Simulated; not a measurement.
# Hg11Sr3, revPBE: a self-consistent calculation at fixed positions

Program: an electronic-structure code (development build), plane waves with its own PAW datasets. The cell is a known structure type with other elements put in, at an estimated volume. It was generated, and needn't be a real material.

## Input

Lengths are in Å, energies in eV and positions fractional. Keys for the starting density, mixing and convergence are left out.

```yaml
crystal:
  lattice:
    - [-2.543102, 4.996337, 7.339348]
    - [5.086205, 0.0, 0.0]
    - [2.543102, 4.996337, -7.339348]
  atoms:
    - { symbol: Hg, position: [0.4322, 0.1402, 0.1518] }
    - { symbol: Hg, position: [0.8482, 0.1402, 0.5678] }
    - { symbol: Hg, position: [0.5678, 0.8598, 0.8482] }
    - { symbol: Hg, position: [0.1518, 0.8598, 0.4322] }
    - { symbol: Hg, position: [0.6969, 0.341, 0.0149] }
    - { symbol: Hg, position: [0.9851, 0.341, 0.3031] }
    - { symbol: Hg, position: [0.3031, 0.659, 0.9851] }
    - { symbol: Hg, position: [0.0149, 0.659, 0.6969] }
    - { symbol: Hg, position: [0.3254, 0.5, 0.3254] }
    - { symbol: Hg, position: [0.6746, 0.5, 0.6746] }
    - { symbol: Hg, position: [0.5, 0.0, 0.5] }
    - { symbol: Sr, position: [0.0, 0.0, 0.0] }
    - { symbol: Sr, position: [0.709, 0.709, 0.291] }
    - { symbol: Sr, position: [0.291, 0.291, 0.709] }
kpoints:
  mp_grid: { grid: [2, 4, 2], shift: [0.0, 0.0, 0.0] }
magnetization:
  spin_polarized: false
scf:
  occupations: { method: fermi_dirac, width: 0.0354 }
  lower_state_search: "off"
hamiltonian:
  pseudopotentials: { kind: paw }
  xc: revpbe
basis:
  ecutwfc: 420
```

## Result

- Free energy: -162713.5848 eV per cell, -11622.3989 eV per atom (its zero depends on the PAW datasets)
- Energy extrapolated to zero smearing: -162713.5674 eV per cell
- Valence electrons: 250
- k-points at the start of the run: 9
- Spin: not polarised

Electrons near each atom are the smooth valence density's integral over a sphere (radii in Å: Hg 1.40, Sr 1.40). The spheres may overlap, only waves up to 11 Å⁻¹ are summed, and the values aren't ionic charges.

| Atom | Electrons |
|---|---|
| Hg 1 | 18.61 |
| Hg 2 | 18.61 |
| Hg 3 | 18.61 |
| Hg 4 | 18.61 |
| Hg 5 | 18.62 |
| Hg 6 | 18.62 |
| Hg 7 | 18.62 |
| Hg 8 | 18.62 |
| Hg 9 | 18.57 |
| Hg 10 | 18.57 |
| Hg 11 | 18.61 |
| Sr 12 | 7.93 |
| Sr 13 | 7.99 |
| Sr 14 | 7.99 |

Long-wave Fourier components of the smooth valence density, as its integral over the cell times exp(-iG·r), in electrons:

| h k l | d, Å | Re | Im |
|---|---|---|---|
| 0 0 1 | 8.260 | -19.0 | 0.00 |
| 1 0 0 | 8.260 | -19.0 | 0.00 |
| 1 0 -1 | 7.339 | 4.39 | 0.00 |
| 1 0 1 | 4.996 | -55.0 | 0.00 |
| 0 1 0 | 4.806 | -6.87 | 0.00 |
| 1 -1 -1 | 4.806 | -6.84 | 0.00 |
| 1 -1 0 | 4.533 | -38.0 | 0.00 |
| 0 1 1 | 4.533 | -38.0 | 0.00 |
| 1 0 -2 | 4.394 | -39.0 | 0.00 |
| 2 0 -1 | 4.394 | -39.0 | 0.00 |
| 0 0 2 | 4.130 | 8.92 | 0.00 |
| 2 0 0 | 4.130 | 8.92 | 0.00 |
| 0 1 -1 | 3.857 | 12.5 | 0.00 |
| 1 1 0 | 3.857 | 12.5 | 0.00 |

This state isn't known to be the ground state.
